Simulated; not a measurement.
# CrF3Cs, PBEsol: a self-consistent calculation at fixed positions

Program: an electronic-structure code (development build), plane waves with its own PAW datasets. The cell is a known structure type with other elements put in, at an estimated volume. It was generated, and needn't be a real material.

## Input

Lengths are in Å, energies in eV and positions fractional. Keys for the starting density, mixing and convergence are left out.

```yaml
crystal:
  lattice:
    - [4.23068877, 0.0, 0.0]
    - [0.0, 4.23068877, 0.0]
    - [0.0, 0.0, 4.23068877]
  atoms:
    - { symbol: Cr, position: [0.0, 0.0, 0.0], spin: -2.0 }
    - { symbol: F, position: [0.5, 0.0, 0.0], spin: 0.6 }
    - { symbol: F, position: [0.0, 0.5, 0.0], spin: 0.6 }
    - { symbol: F, position: [0.0, 0.0, 0.5], spin: 0.6 }
    - { symbol: Cs, position: [0.5, 0.5, 0.5], spin: 0.6 }
kpoints:
  mp_grid: { grid: [4, 4, 4], shift: [0.5, 0.5, 0.5] }
magnetization:
  spin_polarized: true
scf:
  occupations: { method: fermi_dirac }
  lower_state_search: "off"
hamiltonian:
  pseudopotentials: { kind: paw }
  xc: pbesol
basis:
  ecutwfc: 420
```

## Result

- Free energy: -11340.0252 eV per cell, -2268.0050 eV per atom (its zero depends on the PAW datasets)
- Valence electrons: 44
- Spin: collinear
- Total spin moment of the cell: about -4.0 μB

Electrons near each atom are the smooth valence density's integral over a sphere (radii in Å: Cr 1.40, F 0.96, Cs 1.40). The spheres may overlap, only waves up to 11 Å⁻¹ are summed, and the values aren't ionic charges. The spin moments are the program's own, from other spheres that don't overlap.

| Atom | Electrons | Spin moment, μB |
|---|---|---|
| Cr 1 | 13.20 | -3.23 |
| F 2 | 6.70 | -0.02 |
| F 3 | 6.70 | -0.02 |
| F 4 | 6.70 | -0.02 |
| Cs 5 | 6.73 | 0.00 |

Long-wave Fourier components of the smooth valence density, as the integral over the cell of the density times exp(-iG·r), in electrons:

| h k l | d, Å | Re | Im |
|---|---|---|---|
| 0 0 1 | 4.231 | 12.3 | 0.00 |
| 0 1 0 | 4.231 | 12.3 | 0.00 |
| 1 0 0 | 4.231 | 12.3 | 0.00 |
| 0 1 1 | 2.991 | 6.83 | 0.00 |
| 0 1 -1 | 2.991 | 6.83 | 0.00 |
| 1 0 1 | 2.991 | 6.83 | 0.00 |
| 1 0 -1 | 2.991 | 6.83 | 0.00 |
| 1 1 0 | 2.991 | 6.83 | 0.00 |
| 1 -1 0 | 2.991 | 6.83 | 0.00 |
| 1 1 1 | 2.443 | -8.00 | 0.00 |
| 1 1 -1 | 2.443 | -8.00 | 0.00 |
| 1 -1 1 | 2.443 | -8.00 | 0.00 |
| 1 -1 -1 | 2.443 | -8.00 | 0.00 |
| 0 0 2 | 2.115 | 20.7 | 0.00 |

This state isn't known to be the ground state.
